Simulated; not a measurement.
# FRb, a composed functional: a self-consistent calculation at fixed positions

Program: an electronic-structure code (development build), plane waves with its own PAW datasets. The system is an isolated atom, molecule or cluster in a periodic box.

## Input

Lengths are in Å, energies in eV and positions fractional. Keys for the starting density, mixing and convergence are left out.

```yaml
crystal:
  lattice:
    - [10.082005, 0.0, 0.0]
    - [0.0, 13.048099, 0.0]
    - [0.0, 0.0, 9.941191]
  atoms:
    - { symbol: F, position: [0.323526, 0.270012, 0.86312] }
    - { symbol: Rb, position: [0.411578, 0.078517, 0.908669] }
kpoints:
  mp_grid: { grid: [1, 1, 1], shift: [0.0, 0.0, 0.0] }
magnetization:
  spin_polarized: false
scf:
  occupations: { method: fermi_dirac, width: 0.014 }
  lower_state_search: "off"
hamiltonian:
  pseudopotentials: { kind: paw }
  xc: { exchange: { pbe: 0.51, b88: 0.49 }, correlation: pbesol }
basis:
  ecutwfc: 420
```

## Result

- Free energy: -4091.5150 eV per cell, -2045.7575 eV per atom (its zero depends on the PAW datasets)
- Energy extrapolated to zero smearing: -4091.5150 eV per cell
- Valence electrons: 16
- k-points at the start of the run: 1
- Spin: not polarised

Electrons near each atom are the smooth valence density's integral over a sphere (radii in Å: F 0.96, Rb 1.40). The spheres may overlap, only waves up to 11 Å⁻¹ are summed, and the values aren't ionic charges.

| Atom | Electrons |
|---|---|
| F 1 | 6.61 |
| Rb 2 | 7.43 |

Long-wave Fourier components of the smooth valence density, as its integral over the cell times exp(-iG·r), in electrons:

| h k l | d, Å | Re | Im |
|---|---|---|---|
| 0 1 0 | 13.048 | 5.99 | -11.3 |
| 1 0 0 | 10.082 | -9.92 | -10.8 |
| 0 0 1 | 9.941 | 11.4 | 9.89 |
| 1 1 0 | 7.978 | -13.6 | 3.63 |
| 1 -1 0 | 7.978 | 3.29 | -8.87 |
| 0 1 1 | 7.908 | 12.4 | -4.88 |
| 0 1 -1 | 7.908 | -2.58 | -10.6 |
| 1 0 1 | 7.079 | -0.28 | -13.3 |
| 1 0 -1 | 7.079 | -14.3 | -1.66 |
| 0 2 0 | 6.524 | -3.10 | -4.08 |
| 1 1 1 | 6.222 | -12.5 | -6.10 |
| 1 1 -1 | 6.222 | -6.99 | 10.5 |
| 1 -1 1 | 6.222 | 6.55 | -3.39 |
| 1 -1 -1 | 6.222 | -3.61 | -9.84 |

This state isn't known to be the ground state.
